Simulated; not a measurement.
# Mg7F16, PBE: a self-consistent calculation at fixed positions

Program: an electronic-structure code (development build), plane waves with its own PAW datasets. The cell is a crystal's, with a point defect. It was generated, and needn't be a real material.

## Input

Lengths are in Å, energies in eV and positions fractional. Keys for the starting density, mixing and convergence are left out.

```yaml
crystal:
  lattice:
    - [4.61831666, 4.61831666, 0.0]
    - [-4.61831666, 4.61831666, 0.0]
    - [0.0, 0.0, 6.09617799]
  atoms:
    - { symbol: Mg, position: [0.0, 0.0, 0.5] }
    - { symbol: Mg, position: [0.5, 0.5, 0.0] }
    - { symbol: Mg, position: [0.5, 0.5, 0.5] }
    - { symbol: Mg, position: [0.5, 0.0, 0.25] }
    - { symbol: Mg, position: [0.5, 0.0, 0.75] }
    - { symbol: Mg, position: [0.0, 0.5, 0.25] }
    - { symbol: Mg, position: [0.0, 0.5, 0.75] }
    - { symbol: F, position: [0.304, 0.0, 0.0], spin: 0.3333 }
    - { symbol: F, position: [0.304, 0.0, 0.5] }
    - { symbol: F, position: [0.804, 0.5, 0.0] }
    - { symbol: F, position: [0.804, 0.5, 0.5] }
    - { symbol: F, position: [0.696, 0.0, 0.0], spin: 0.3333 }
    - { symbol: F, position: [0.696, 0.0, 0.5] }
    - { symbol: F, position: [0.196, 0.5, 0.0] }
    - { symbol: F, position: [0.196, 0.5, 0.5] }
    - { symbol: F, position: [0.5, 0.696, 0.25] }
    - { symbol: F, position: [0.5, 0.696, 0.75] }
    - { symbol: F, position: [0.0, 0.196, 0.25], spin: 0.3333 }
    - { symbol: F, position: [0.0, 0.196, 0.75], spin: 0.3333 }
    - { symbol: F, position: [0.5, 0.304, 0.25] }
    - { symbol: F, position: [0.5, 0.304, 0.75] }
    - { symbol: F, position: [0.0, 0.804, 0.25], spin: 0.3333 }
    - { symbol: F, position: [0.0, 0.804, 0.75], spin: 0.3333 }
kpoints:
  mp_grid: { grid: [3, 3, 3], shift: [0.0, 0.0, 0.0] }
magnetization:
  spin_polarized: true
scf:
  occupations: { method: fermi_dirac }
hamiltonian:
  pseudopotentials: { kind: paw }
  xc: pbe
basis:
  ecutwfc: 420
```

## Result

- Free energy: -26427.6558 eV per cell, -1149.0285 eV per atom (its zero depends on the PAW datasets)
- Energy extrapolated to zero smearing: -26427.4680 eV per cell
- Valence electrons: 182
- k-points at the start of the run: 8
- Spin: collinear
- Total spin moment of the cell: about 1.9 μB

Electrons near each atom are the smooth valence density's integral over a sphere (radii in Å: Mg 1.40, F 0.96). The spheres may overlap, only waves up to 11 Å⁻¹ are summed, and the values aren't ionic charges. The spin moments are the program's own, from other spheres that don't overlap.

| Atom | Electrons | Spin moment, μB |
|---|---|---|
| Mg 1 | 9.86 | 0.00 |
| Mg 2 | 9.90 | 0.00 |
| Mg 3 | 9.89 | 0.00 |
| Mg 4 | 9.89 | 0.00 |
| Mg 5 | 9.89 | 0.00 |
| Mg 6 | 9.89 | 0.00 |
| Mg 7 | 9.89 | 0.00 |
| F 8 | 6.61 | 0.28 |
| F 9 | 6.77 | 0.03 |
| F 10 | 6.77 | 0.03 |
| F 11 | 6.77 | 0.04 |
| F 12 | 6.61 | 0.28 |
| F 13 | 6.77 | 0.03 |
| F 14 | 6.77 | 0.03 |
| F 15 | 6.77 | 0.04 |
| F 16 | 6.78 | 0.01 |
| F 17 | 6.78 | 0.01 |
| F 18 | 6.63 | 0.25 |
| F 19 | 6.63 | 0.25 |
| F 20 | 6.78 | 0.01 |
| F 21 | 6.78 | 0.01 |
| F 22 | 6.63 | 0.25 |
| F 23 | 6.63 | 0.25 |

Long-wave Fourier components of the smooth valence density, as its integral over the cell times exp(-iG·r), in electrons:

| h k l | d, Å | Re | Im |
|---|---|---|---|
| 0 1 0 | 6.531 | -8.90 | 0.00 |
| 1 0 0 | 6.531 | -8.88 | 0.00 |
| 0 0 1 | 6.096 | -8.73 | 0.00 |
| 1 1 0 | 4.618 | -8.17 | 0.00 |
| 1 -1 0 | 4.618 | -8.17 | 0.00 |
| 0 1 1 | 4.457 | -8.18 | 0.00 |
| 0 1 -1 | 4.457 | -8.18 | 0.00 |
| 1 0 1 | 4.457 | -8.03 | 0.00 |
| 1 0 -1 | 4.457 | -8.03 | 0.00 |
| 1 1 1 | 3.681 | -7.59 | 0.00 |
| 1 1 -1 | 3.681 | -7.59 | 0.00 |
| 1 -1 1 | 3.681 | -7.59 | 0.00 |
| 1 -1 -1 | 3.681 | -7.59 | 0.00 |
| 0 2 0 | 3.266 | 61.3 | 0.00 |

This state isn't known to be the ground state.
